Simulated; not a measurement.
# ZnWO6Sr2, a composed functional: a self-consistent calculation at fixed positions

Program: an electronic-structure code (development build), plane waves with its own PAW datasets. The cell is strained, with displaced atoms. It was generated, and needn't be a real material.

## Input

Lengths are in Å, energies in eV and positions fractional. Keys for the starting density, mixing and convergence are left out.

```yaml
crystal:
  lattice:
    - [0.015186, 3.929422, 3.993878]
    - [3.886553, 0.00665, 4.002414]
    - [3.842473, 3.893877, 0.05073]
  atoms:
    - { symbol: Zn, position: [0.500377, 0.508922, 0.499448], spin: 0.0 }
    - { symbol: W, position: [0.004964, 0.000238, 0.004498], spin: 1.0 }
    - { symbol: O, position: [0.722885, 0.272167, 0.276302], spin: 0.0 }
    - { symbol: O, position: [0.270395, 0.721287, 0.2822], spin: 0.0 }
    - { symbol: O, position: [0.279329, 0.718297, 0.723785], spin: 0.0 }
    - { symbol: O, position: [0.723425, 0.272087, 0.724046], spin: 0.0 }
    - { symbol: O, position: [0.284956, 0.272786, 0.71393], spin: 0.0 }
    - { symbol: O, position: [0.73389, 0.716797, 0.276473], spin: 0.0 }
    - { symbol: Sr, position: [0.256421, 0.246597, 0.250941], spin: 0.0 }
    - { symbol: Sr, position: [0.751428, 0.745781, 0.74715], spin: 0.0 }
kpoints:
  mp_grid: { grid: [4, 4, 4], shift: [0.0, 0.0, 0.5] }
magnetization:
  spin_polarized: true
scf:
  occupations: { method: gaussian, width: 0.1791 }
hamiltonian:
  pseudopotentials: { kind: paw }
  xc: { exchange: rpbe, correlation: vwn5 }
basis:
  ecutwfc: 420
```

## Result

- Free energy: -24493.7596 eV per cell, -2449.3760 eV per atom (its zero depends on the PAW datasets)
- Energy extrapolated to zero smearing: -24493.7445 eV per cell
- Valence electrons: 82
- k-points at the start of the run: 32
- Spin: collinear, with every site's spin moment under 0.01 μB

Electrons near each atom are the smooth valence density's integral over a sphere (radii in Å: Zn 1.40, W 1.40, O 0.95, Sr 1.40). The spheres may overlap, only waves up to 11 Å⁻¹ are summed, and the values aren't ionic charges.

| Atom | Electrons |
|---|---|
| Zn 1 | 15.10 |
| W 2 | 12.16 |
| O 3 | 5.77 |
| O 4 | 5.78 |
| O 5 | 5.82 |
| O 6 | 5.77 |
| O 7 | 5.74 |
| O 8 | 5.77 |
| Sr 9 | 8.06 |
| Sr 10 | 8.06 |

Long-wave Fourier components of the smooth valence density, as its integral over the cell times exp(-iG·r), in electrons:

| h k l | d, Å | Re | Im |
|---|---|---|---|
| 1 1 1 | 4.544 | -4.51 | -0.08 |
| 0 1 0 | 4.535 | -5.34 | 0.40 |
| 1 0 0 | 4.521 | -5.33 | -0.19 |
| 0 0 1 | 4.467 | -5.92 | -0.30 |
| 1 1 0 | 3.972 | 17.3 | 0.08 |
| 1 0 1 | 3.908 | 17.2 | -0.68 |
| 0 1 1 | 3.857 | 17.2 | -0.75 |
| 2 1 1 | 2.801 | 15.3 | -0.98 |
| 1 2 1 | 2.788 | 15.2 | -1.45 |
| 0 1 -1 | 2.771 | 15.4 | -0.26 |
| 1 -1 0 | 2.756 | 15.1 | -0.64 |
| 1 0 -1 | 2.746 | 15.2 | 0.79 |
| 1 1 2 | 2.735 | 15.0 | -0.80 |
| 2 2 1 | 2.401 | -1.14 | 0.12 |

This state isn't known to be the ground state.
